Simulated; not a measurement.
# K2P2Mn2, a composed functional: a self-consistent calculation at fixed positions

Program: an electronic-structure code (development build), plane waves with its own PAW datasets. The cell matches entry 1521902 of the Crystallography Open Database, at 1.003 times its volume per atom.

## Input

Lengths are in Å, energies in eV and positions fractional. Keys for the starting density, mixing and convergence are left out.

```yaml
crystal:
  lattice:
    - [4.23892612, 0.0, 0.0]
    - [0.0, 4.23892612, 0.0]
    - [0.0, 0.0, 7.62410177]
  atoms:
    - { symbol: K, position: [0.0, 0.5, 0.644] }
    - { symbol: K, position: [0.5, 0.0, 0.356] }
    - { symbol: P, position: [0.0, 0.5, 0.182] }
    - { symbol: P, position: [0.5, 0.0, 0.818] }
    - { symbol: Mn, position: [0.0, 0.0, 0.0], spin: 4.5 }
    - { symbol: Mn, position: [0.5, 0.5, 0.0], spin: -4.5 }
kpoints:
  mp_grid: { grid: [4, 4, 3], shift: [0, 0, 0] }
magnetization:
  spin_polarized: true
scf:
  occupations: { method: fermi_dirac }
hamiltonian:
  pseudopotentials: { kind: paw }
  xc: { preset: r2scan0, exx: 0.391 }
basis:
  ecutwfc: 500
```

## Result

- Free energy: -12411.4381 eV per cell, -2068.5730 eV per atom (its zero depends on the PAW datasets)
- Energy extrapolated to zero smearing: -12411.4381 eV per cell
- Valence electrons: 58
- k-points at the start of the run: 12
- Spin: collinear
- Total spin moment of the cell: about 0.0 μB

Electrons near each atom are the smooth valence density's integral over a sphere (radii in Å: K 1.40, P 1.39, Mn 1.40). The spheres may overlap, only waves up to 11 Å⁻¹ are summed, and the values aren't ionic charges. The spin moments are the program's own, from other spheres that don't overlap.

| Atom | Electrons | Spin moment, μB |
|---|---|---|
| K 1 | 7.87 | 0.00 |
| K 2 | 7.87 | 0.00 |
| P 3 | 4.68 | 0.00 |
| P 4 | 4.68 | 0.00 |
| Mn 5 | 14.12 | 4.38 |
| Mn 6 | 14.12 | -4.38 |

Long-wave Fourier components of the smooth valence density, as its integral over the cell times exp(-iG·r), in electrons:

| h k l | d, Å | Re | Im |
|---|---|---|---|
| 0 0 1 | 7.624 | 21.8 | 0.00 |
| 0 0 2 | 3.812 | 16.5 | 0.00 |
| 0 1 1 | 3.705 | 0.00 | -4.31 |
| 0 1 -1 | 3.705 | 0.00 | 4.31 |
| 1 0 1 | 3.705 | 0.00 | 4.31 |
| 1 0 -1 | 3.705 | 0.00 | -4.31 |
| 1 1 0 | 2.997 | 6.79 | 0.00 |
| 1 -1 0 | 2.997 | 6.79 | 0.00 |
| 0 1 2 | 2.834 | 0.00 | 11.7 |
| 0 1 -2 | 2.834 | 0.00 | -11.7 |
| 1 0 2 | 2.834 | 0.00 | -11.7 |
| 1 0 -2 | 2.834 | 0.00 | 11.7 |
| 1 1 1 | 2.789 | 24.4 | 0.00 |
| 1 1 -1 | 2.789 | 24.4 | 0.00 |

This state isn't known to be the ground state.
